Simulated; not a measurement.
# Cs2Au2Te2, r2SCAN: a self-consistent calculation at fixed positions

Program: an electronic-structure code (development build), plane waves with its own PAW datasets. The cell is strained, with displaced atoms. It was generated, and needn't be a real material.

## Input

Lengths are in Å, energies in eV and positions fractional. Keys for the starting density, mixing and convergence are left out.

```yaml
crystal:
  lattice:
    - [6.192884, -0.091834, -0.105197]
    - [-0.078764, 5.326599, -0.030703]
    - [-0.121474, -0.041336, 6.974541]
  atoms:
    - { symbol: Cs, position: [0.251169, 0.495574, 0.709023] }
    - { symbol: Cs, position: [0.745493, 0.504028, 0.287277] }
    - { symbol: Au, position: [0.004933, 0.995242, 0.007041] }
    - { symbol: Au, position: [0.509726, 0.001869, 0.00323] }
    - { symbol: Te, position: [0.253562, 0.008811, 0.289731] }
    - { symbol: Te, position: [0.75813, 0.996926, 0.71746] }
kpoints:
  mp_grid: { grid: [3, 4, 3], shift: [0.5, 0.5, 0.5] }
magnetization:
  spin_polarized: false
scf:
  occupations: { method: gaussian, width: 0.0413 }
  lower_state_search: "off"
hamiltonian:
  pseudopotentials: { kind: paw }
  xc: r2scan
basis:
  ecutwfc: 500
```

## Result

- Free energy: -51693.2262 eV per cell, -8615.5377 eV per atom (its zero depends on the PAW datasets)
- Energy extrapolated to zero smearing: -51693.2262 eV per cell
- Valence electrons: 88
- k-points at the start of the run: 18
- Spin: not polarised

Electrons near each atom are the smooth valence density's integral over a sphere (radii in Å: Cs 1.40, Au 1.40, Te 1.40). The spheres may overlap, only waves up to 11 Å⁻¹ are summed, and the values aren't ionic charges.

| Atom | Electrons |
|---|---|
| Cs 1 | 6.69 |
| Cs 2 | 6.69 |
| Au 3 | 18.06 |
| Au 4 | 17.94 |
| Te 5 | 14.29 |
| Te 6 | 14.28 |

Long-wave Fourier components of the smooth valence density, as the integral over the cell of the density times exp(-iG·r), in electrons:

| h k l | d, Å | Re | Im |
|---|---|---|---|
| 0 0 1 | 6.971 | 24.6 | -1.01 |
| 1 0 0 | 6.188 | 0.18 | 0.49 |
| 0 1 0 | 5.324 | 46.7 | -0.20 |
| 1 0 -1 | 4.710 | 14.0 | 0.50 |
| 1 0 1 | 4.550 | -14.0 | 1.77 |
| 0 1 -1 | 4.257 | 27.2 | 1.18 |
| 0 1 1 | 4.206 | 25.8 | -0.40 |
| 1 -1 0 | 4.097 | 1.61 | -0.18 |
| 1 1 0 | 3.978 | -0.59 | 1.05 |
| 1 -1 -1 | 3.553 | 28.2 | 0.23 |
| 1 -1 1 | 3.512 | -28.6 | 0.23 |
| 1 1 -1 | 3.503 | 28.3 | 0.60 |
| 0 0 2 | 3.486 | 0.30 | -1.00 |
| 1 1 1 | 3.409 | -27.2 | 2.01 |

This state isn't known to be the ground state.
